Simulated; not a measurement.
# Cr2O8V2, r2SCAN: a self-consistent calculation at fixed positions

Program: an electronic-structure code (development build), plane waves with its own PAW datasets. The cell is strained, with displaced atoms. It was generated, and needn't be a real material.

## Input

Lengths are in Å, energies in eV and positions fractional. Keys for the starting density, mixing and convergence are left out.

```yaml
crystal:
  lattice:
    - [2.70571889, 4.04944744, -0.0112863]
    - [2.73962358, -4.07244711, 0.01712987]
    - [-0.00627281, 0.02069242, -5.98545637]
  atoms:
    - { symbol: Cr, position: [0.01780146, 0.01023479, 0.99609662] }
    - { symbol: Cr, position: [0.9783215, 0.99360832, 0.49612716] }
    - { symbol: O, position: [0.22919778, 0.75847007, 0.96907662] }
    - { symbol: O, position: [0.75715699, 0.22117324, 0.48210784] }
    - { symbol: O, position: [0.75924434, 0.24099612, 0.01702809] }
    - { symbol: O, position: [0.24214168, 0.76285182, 0.52548002] }
    - { symbol: O, position: [0.72663119, 0.77501695, 0.76136183] }
    - { symbol: O, position: [0.25898323, 0.21778504, 0.23796125] }
    - { symbol: O, position: [0.76967226, 0.73590777, 0.25610761] }
    - { symbol: O, position: [0.21110629, 0.26269513, 0.74307532] }
    - { symbol: V, position: [0.35209603, 0.65877885, 0.7367607] }
    - { symbol: V, position: [0.64633348, 0.35534989, 0.24845997] }
kpoints:
  mp_grid: { grid: [4, 4, 3], shift: [0.0, 0.0, 0.0] }
magnetization:
  spin_polarized: false
scf:
  occupations: { method: fermi_dirac }
  lower_state_search: "off"
hamiltonian:
  pseudopotentials: { kind: paw }
  xc: r2scan
basis:
  ecutwfc: 500
```

## Result

- Free energy: -17152.1328 eV per cell, -1429.3444 eV per atom (its zero depends on the PAW datasets)
- Energy extrapolated to zero smearing: -17151.9173 eV per cell
- Valence electrons: 102
- k-points at the start of the run: 26
- Spin: not polarised

Electrons near each atom are the smooth valence density's integral over a sphere (radii in Å: Cr 1.40, O 0.95, V 1.40). The spheres may overlap, only waves up to 11 Å⁻¹ are summed, and the values aren't ionic charges.

| Atom | Electrons |
|---|---|
| Cr 1 | 14.13 |
| Cr 2 | 14.14 |
| O 3 | 5.81 |
| O 4 | 5.77 |
| O 5 | 5.76 |
| O 6 | 5.93 |
| O 7 | 5.82 |
| O 8 | 5.81 |
| O 9 | 5.80 |
| O 10 | 5.77 |
| V 11 | 15.54 |
| V 12 | 14.74 |

Long-wave Fourier components of the smooth valence density, as its integral over the cell times exp(-iG·r), in electrons:

| h k l | d, Å | Re | Im |
|---|---|---|---|
| 0 0 1 | 5.985 | -0.46 | 0.75 |
| 0 1 0 | 4.540 | 13.7 | 0.35 |
| 1 0 0 | 4.505 | 12.4 | 0.32 |
| 1 -1 0 | 4.061 | 15.0 | 1.17 |
| 0 1 -1 | 3.627 | 17.2 | -2.31 |
| 0 1 1 | 3.608 | -17.7 | -1.38 |
| 1 0 1 | 3.603 | 18.0 | -1.47 |
| 1 0 -1 | 3.596 | -16.6 | -2.16 |
| 1 -1 1 | 3.371 | -20.8 | -4.63 |
| 1 -1 -1 | 3.350 | 21.8 | -1.36 |
| 0 0 2 | 2.993 | 1.45 | -0.36 |
| 1 1 0 | 2.723 | 32.2 | -0.98 |
| 0 1 -2 | 2.505 | 26.2 | -2.35 |
| 1 0 2 | 2.495 | 22.6 | 2.02 |

This state isn't known to be the ground state.
